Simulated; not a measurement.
# GaCsGeH, HSE06 with spin-orbit coupling: a self-consistent calculation at fixed positions

Program: an electronic-structure code (development build), plane waves with its own PAW datasets. The cell is a known structure type with other elements put in, then strained and with its atoms displaced. It was generated, and needn't be a real material.

## Input

Lengths are in Å, energies in eV and positions fractional. Keys for the starting density, mixing and convergence are left out.

```yaml
crystal:
  lattice:
    - [2.293598, 4.021313, -0.058804]
    - [-2.292978, 4.020955, -0.030771]
    - [-0.033753, -0.062269, 5.516004]
  atoms:
    - { symbol: Ga, position: [0.661871, 0.695188, 0.51649] }
    - { symbol: Cs, position: [0.978234, 0.992461, 0.011687] }
    - { symbol: Ge, position: [0.359702, 0.340013, 0.414167] }
    - { symbol: H, position: [0.601014, 0.713264, 0.885137] }
kpoints:
  mp_grid: { grid: [3, 3, 2], shift: [0, 0, 0] }
magnetization:
  noncollinear: true
  spin_orbit: true
scf:
  occupations: { method: gaussian, width: 0.0412 }
hamiltonian:
  pseudopotentials: { kind: paw_fr }
  xc: hse06
basis:
  ecutwfc: 420
```

## Result

The hybrid ran on the mesh above. Its free energy and density were then corrected to a 5×5×3 mesh, by adding the change that a PBE run showed between the two meshes.

- Free energy: -13766.9240 eV per cell, -3441.7310 eV per atom (its zero depends on the PAW datasets)
- Valence electrons: 37
- k-points at the start of the run: 10
- Spin: spinor wavefunctions, with every site's spin moment under 0.01 μB

Electrons near each atom are the smooth valence density's integral over a sphere (radii in Å: Ga 1.40, Cs 1.40, Ge 1.40, H 0.66). The spheres may overlap, only waves up to 11 Å⁻¹ are summed, and the values aren't ionic charges.

| Atom | Electrons |
|---|---|
| Ga 1 | 11.79 |
| Cs 2 | 6.73 |
| Ge 3 | 12.69 |
| H 4 | 0.60 |

Long-wave Fourier components of the smooth valence density, as its integral over the cell times exp(-iG·r), in electrons:

| h k l | d, Å | Re | Im |
|---|---|---|---|
| 0 0 1 | 5.515 | -14.9 | -4.98 |
| 1 1 0 | 4.020 | -5.62 | 2.50 |
| 0 1 0 | 3.984 | -4.96 | 1.45 |
| 1 0 0 | 3.984 | -8.57 | 1.41 |
| 1 1 -1 | 3.284 | 5.55 | -1.34 |
| 1 0 -1 | 3.263 | 18.5 | -2.61 |
| 0 1 -1 | 3.230 | 16.8 | -2.89 |
| 0 1 1 | 3.229 | 5.27 | 1.28 |
| 1 1 1 | 3.215 | 17.8 | -0.24 |
| 1 0 1 | 3.196 | 8.10 | 1.59 |
| 0 0 2 | 2.757 | 15.3 | 6.76 |
| 1 2 0 | 2.314 | 16.9 | -4.23 |
| 2 1 0 | 2.314 | 17.0 | -3.14 |
| 1 1 -2 | 2.298 | 2.89 | -0.36 |

A later search on this cell and these settings reached a state 71 meV per atom lower, so the state above isn't the ground state.
